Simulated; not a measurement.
# Sb2Cd2K2S4, LC-ωPBE: a self-consistent calculation at fixed positions

Program: an electronic-structure code (development build), plane waves with its own PAW datasets. The cell is a known structure type with other elements put in, at an estimated volume. It was generated, and needn't be a real material.

## Input

Lengths are in Å, energies in eV and positions fractional. Keys for the starting density, mixing and convergence are left out.

```yaml
crystal:
  lattice:
    - [0.0, 4.020208, 0.0]
    - [6.615804, -2.010104, 0.0]
    - [0.191397, 0.0, -9.87839]
  atoms:
    - { symbol: Sb, position: [0.28673, 0.57346, 0.31185] }
    - { symbol: Sb, position: [0.71327, 0.42654, 0.68815] }
    - { symbol: Cd, position: [0.0, 0.0, 0.0] }
    - { symbol: Cd, position: [0.0, 0.0, 0.5] }
    - { symbol: K, position: [0.36487, 0.72974, 0.92411] }
    - { symbol: K, position: [0.63513, 0.27026, 0.07589] }
    - { symbol: S, position: [0.35424, 0.70848, 0.54971] }
    - { symbol: S, position: [0.64576, 0.29152, 0.45029] }
    - { symbol: S, position: [0.91539, 0.83078, 0.25877] }
    - { symbol: S, position: [0.08461, 0.16922, 0.74123] }
kpoints:
  mp_grid: { grid: [4, 2, 1], shift: [0, 0, 0] }
magnetization:
  spin_polarized: false
scf:
  occupations: { method: fermi_dirac, width: 0.053 }
hamiltonian:
  pseudopotentials: { kind: paw }
  xc: lc_wpbe
total_charge: 1
basis:
  ecutwfc: 420
```

## Result

The hybrid ran on the mesh above. Its free energy and density were then corrected to a 5×3×2 mesh, by adding the change that a PBE run showed between the two meshes.

- Free energy: -36170.0047 eV per cell, -3617.0005 eV per atom (its zero depends on the PAW datasets)
- Valence electrons: 111
- k-points at the start of the run: 6
- Spin: not polarised

Electrons near each atom are the smooth valence density's integral over a sphere (radii in Å: Sb 1.40, Cd 1.40, K 1.40, S 1.32). The spheres may overlap, only waves up to 11 Å⁻¹ are summed, and the values aren't ionic charges.

| Atom | Electrons |
|---|---|
| Sb 1 | 12.76 |
| Sb 2 | 12.76 |
| Cd 3 | 18.86 |
| Cd 4 | 18.49 |
| K 5 | 7.89 |
| K 6 | 7.89 |
| S 7 | 5.27 |
| S 8 | 5.27 |
| S 9 | 5.27 |
| S 10 | 5.27 |

Long-wave Fourier components of the smooth valence density, as its integral over the cell times exp(-iG·r), in electrons:

| h k l | d, Å | Re | Im |
|---|---|---|---|
| 0 0 1 | 9.878 | -7.10 | 0.00 |
| 0 1 0 | 6.615 | 13.5 | 0.00 |
| 0 1 1 | 5.546 | 18.0 | 0.00 |
| 0 1 -1 | 5.448 | -0.12 | 0.00 |
| 0 0 2 | 4.939 | 23.5 | 0.00 |
| 0 1 2 | 3.995 | 25.8 | 0.00 |
| 0 1 -2 | 3.921 | 51.5 | 0.00 |
| 1 0 0 | 3.846 | 20.2 | 0.00 |
| 1 -1 0 | 3.846 | 20.2 | 0.00 |
| 1 0 1 | 3.591 | -10.1 | 0.00 |
| 1 -1 -1 | 3.591 | -10.1 | 0.00 |
| 1 0 -1 | 3.578 | 7.66 | 0.00 |
| 1 -1 1 | 3.578 | 7.66 | 0.00 |
| 0 2 0 | 3.307 | 20.8 | 0.00 |

This state isn't known to be the ground state.
